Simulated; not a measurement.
# Rb2Cl6Ge, PBE: a self-consistent calculation at fixed positions

Program: an electronic-structure code (development build), plane waves with its own PAW datasets. The cell is a known structure type with other elements put in, at an estimated volume. It was generated, and needn't be a real material.

## Input

Lengths are in Å, energies in eV and positions fractional. Keys for the starting density, mixing and convergence are left out.

```yaml
crystal:
  lattice:
    - [6.830747, 0.0, 0.0]
    - [-3.415373, 5.915603, 0.0]
    - [0.0, 0.0, 5.621869]
  atoms:
    - { symbol: Rb, position: [0.3333, 0.6667, 0.695] }
    - { symbol: Rb, position: [0.6667, 0.3333, 0.305] }
    - { symbol: Cl, position: [0.144, 0.856, 0.213] }
    - { symbol: Cl, position: [0.144, 0.288, 0.213] }
    - { symbol: Cl, position: [0.712, 0.856, 0.213] }
    - { symbol: Cl, position: [0.856, 0.144, 0.787] }
    - { symbol: Cl, position: [0.288, 0.144, 0.787] }
    - { symbol: Cl, position: [0.856, 0.712, 0.787] }
    - { symbol: Ge, position: [0.0, 0.0, 0.0] }
kpoints:
  mp_grid: { grid: [3, 3, 3], shift: [0.0, 0.0, 0.5] }
magnetization:
  spin_polarized: false
scf:
  occupations: { method: methfessel_paxton, width: 0.06 }
  lower_state_search: "off"
hamiltonian:
  pseudopotentials: { kind: paw }
  xc: pbe
basis:
  ecutwfc: 420
```

## Result

- Free energy: -17315.5754 eV per cell, -1923.9528 eV per atom (its zero depends on the PAW datasets)
- Energy extrapolated to zero smearing: -17315.5754 eV per cell
- Valence electrons: 74
- k-points at the start of the run: 10
- Spin: not polarised

Electrons near each atom are the smooth valence density's integral over a sphere (radii in Å: Rb 1.40, Cl 1.28, Ge 1.40). The spheres may overlap, only waves up to 11 Å⁻¹ are summed, and the values aren't ionic charges.

| Atom | Electrons |
|---|---|
| Rb 1 | 7.45 |
| Rb 2 | 7.45 |
| Cl 3 | 6.41 |
| Cl 4 | 6.41 |
| Cl 5 | 6.41 |
| Cl 6 | 6.41 |
| Cl 7 | 6.41 |
| Cl 8 | 6.41 |
| Ge 9 | 14.71 |

Long-wave Fourier components of the smooth valence density, as the integral over the cell of the density times exp(-iG·r), in electrons:

| h k l | d, Å | Re | Im |
|---|---|---|---|
| 0 1 0 | 5.916 | 17.1 | 0.00 |
| 1 0 0 | 5.916 | 17.1 | 0.00 |
| 1 -1 0 | 5.916 | 17.1 | 0.00 |
| 0 0 1 | 5.622 | 15.6 | 0.00 |
| 0 1 1 | 4.075 | 11.5 | 0.00 |
| 0 1 -1 | 4.075 | 18.5 | 0.00 |
| 1 0 1 | 4.075 | 18.5 | 0.00 |
| 1 0 -1 | 4.075 | 11.5 | 0.00 |
| 1 -1 1 | 4.075 | 11.5 | 0.00 |
| 1 -1 -1 | 4.075 | 18.5 | 0.00 |
| 1 1 0 | 3.415 | 12.9 | 0.00 |
| 1 -2 0 | 3.415 | 12.9 | 0.00 |
| 2 -1 0 | 3.415 | 12.9 | 0.00 |
| 0 2 0 | 2.958 | -4.09 | 0.00 |

This state isn't known to be the ground state.
